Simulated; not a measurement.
# I2Si2La, PBE: a self-consistent calculation at fixed positions

Program: an electronic-structure code (development build), plane waves with its own PAW datasets. The cell is a known structure type with other elements put in, at an estimated volume. It was generated, and needn't be a real material.

## Input

Lengths are in Å, energies in eV and positions fractional. Keys for the starting density, mixing and convergence are left out.

```yaml
crystal:
  lattice:
    - [0.0, 4.945393, 0.0]
    - [4.945393, 0.0, 0.0]
    - [2.472697, 2.472697, -6.125609]
  atoms:
    - { symbol: I, position: [0.75, 0.25, 0.5] }
    - { symbol: I, position: [0.25, 0.75, 0.5] }
    - { symbol: Si, position: [0.378, 0.378, 0.244] }
    - { symbol: Si, position: [0.622, 0.622, 0.756] }
    - { symbol: La, position: [0.0, 0.0, 0.0] }
kpoints:
  mp_grid: { grid: [4, 4, 3], shift: [0.5, 0.5, 0.5] }
magnetization:
  spin_polarized: false
scf:
  occupations: { method: fermi_dirac }
  lower_state_search: "off"
hamiltonian:
  pseudopotentials: { kind: paw }
  xc: pbe
basis:
  ecutwfc: 420
```

## Result

- Free energy: -22545.1575 eV per cell, -4509.0315 eV per atom (its zero depends on the PAW datasets)
- Energy extrapolated to zero smearing: -22545.0481 eV per cell
- Valence electrons: 53
- k-points at the start of the run: 16
- Spin: not polarised

Electrons near each atom are the smooth valence density's integral over a sphere (radii in Å: I 1.40, Si 1.40, La 1.40). The spheres may overlap, only waves up to 11 Å⁻¹ are summed, and the values aren't ionic charges.

| Atom | Electrons |
|---|---|
| I 1 | 15.09 |
| I 2 | 15.09 |
| Si 3 | 2.90 |
| Si 4 | 2.90 |
| La 5 | 8.05 |

Long-wave Fourier components of the smooth valence density, as its integral over the cell times exp(-iG·r), in electrons:

| h k l | d, Å | Re | Im |
|---|---|---|---|
| 0 0 1 | 6.126 | -20.9 | 0.00 |
| 0 1 1 | 4.586 | 3.27 | 0.00 |
| 1 0 1 | 4.586 | 3.27 | 0.00 |
| 0 1 0 | 4.586 | 3.27 | 0.00 |
| 1 0 0 | 4.586 | 3.27 | 0.00 |
| 1 1 1 | 3.497 | -14.9 | 0.00 |
| 1 -1 0 | 3.497 | -14.9 | 0.00 |
| 0 1 2 | 3.149 | 5.78 | 0.00 |
| 1 0 2 | 3.149 | 5.78 | 0.00 |
| 0 1 -1 | 3.149 | 5.77 | 0.00 |
| 1 0 -1 | 3.149 | 5.77 | 0.00 |
| 0 0 2 | 3.063 | 22.7 | 0.00 |
| 1 1 2 | 3.037 | 24.5 | 0.00 |
| 1 1 0 | 3.037 | 24.5 | 0.00 |

This state isn't known to be the ground state.
